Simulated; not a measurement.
# O3LaV, ωPBEh: a self-consistent calculation at fixed positions

Program: an electronic-structure code (development build), plane waves with its own PAW datasets. The cell is strained, with displaced atoms. It was generated, and needn't be a real material.

## Input

Lengths are in Å, energies in eV and positions fractional. Keys for the starting density, mixing and convergence are left out.

```yaml
crystal:
  lattice:
    - [3.940687, -0.041632, -0.018535]
    - [-0.041632, 3.906962, -0.023536]
    - [-0.018535, -0.023536, 3.91612]
  atoms:
    - { symbol: O, position: [0.500772, 0.482124, 0.051173] }
    - { symbol: O, position: [0.025385, 0.516537, 0.44688] }
    - { symbol: O, position: [0.414366, 0.995117, 0.544627] }
    - { symbol: La, position: [0.00362, 0.938007, 0.971723] }
    - { symbol: V, position: [0.521539, 0.465546, 0.483714] }
kpoints:
  mp_grid: { grid: [3, 3, 3], shift: [0, 0, 0] }
magnetization:
  spin_polarized: false
scf:
  occupations: { method: cold, width: 0.0228 }
hamiltonian:
  pseudopotentials: { kind: paw }
  xc: wpbeh
basis:
  ecutwfc: 420
```

## Result

The hybrid ran on the mesh above. Its free energy and density were then corrected to a 5×5×5 mesh, by adding the change that a PBE run showed between the two meshes.

- Free energy: -10870.0322 eV per cell, -2174.0064 eV per atom (its zero depends on the PAW datasets)
- Valence electrons: 42
- k-points at the start of the run: 14
- Spin: not polarised

Electrons near each atom are the smooth valence density's integral over a sphere (radii in Å: O 0.95, La 1.40, V 1.40). The spheres may overlap, only waves up to 11 Å⁻¹ are summed, and the values aren't ionic charges.

| Atom | Electrons |
|---|---|
| O 1 | 5.85 |
| O 2 | 5.77 |
| O 3 | 5.78 |
| La 4 | 8.13 |
| V 5 | 13.58 |

Long-wave Fourier components of the smooth valence density, as its integral over the cell times exp(-iG·r), in electrons:

| h k l | d, Å | Re | Im |
|---|---|---|---|
| 1 0 0 | 3.940 | -8.25 | -2.27 |
| 0 0 1 | 3.916 | -9.03 | -1.88 |
| 0 1 0 | 3.906 | -9.21 | 0.26 |
| 1 -1 0 | 2.804 | 6.81 | -6.55 |
| 1 0 -1 | 2.791 | 6.14 | 1.31 |
| 0 1 -1 | 2.782 | 7.22 | -3.38 |
| 1 0 1 | 2.764 | 6.93 | 1.99 |
| 0 1 1 | 2.749 | 5.93 | 7.22 |
| 1 1 0 | 2.745 | 7.30 | 1.10 |
| 1 -1 1 | 2.282 | 5.98 | 1.43 |
| 1 -1 -1 | 2.278 | 5.32 | 3.63 |
| 1 1 -1 | 2.264 | 4.05 | 2.77 |
| 1 1 1 | 2.232 | 5.87 | 0.34 |
| 2 0 0 | 1.970 | 13.8 | 0.12 |

This state isn't known to be the ground state.
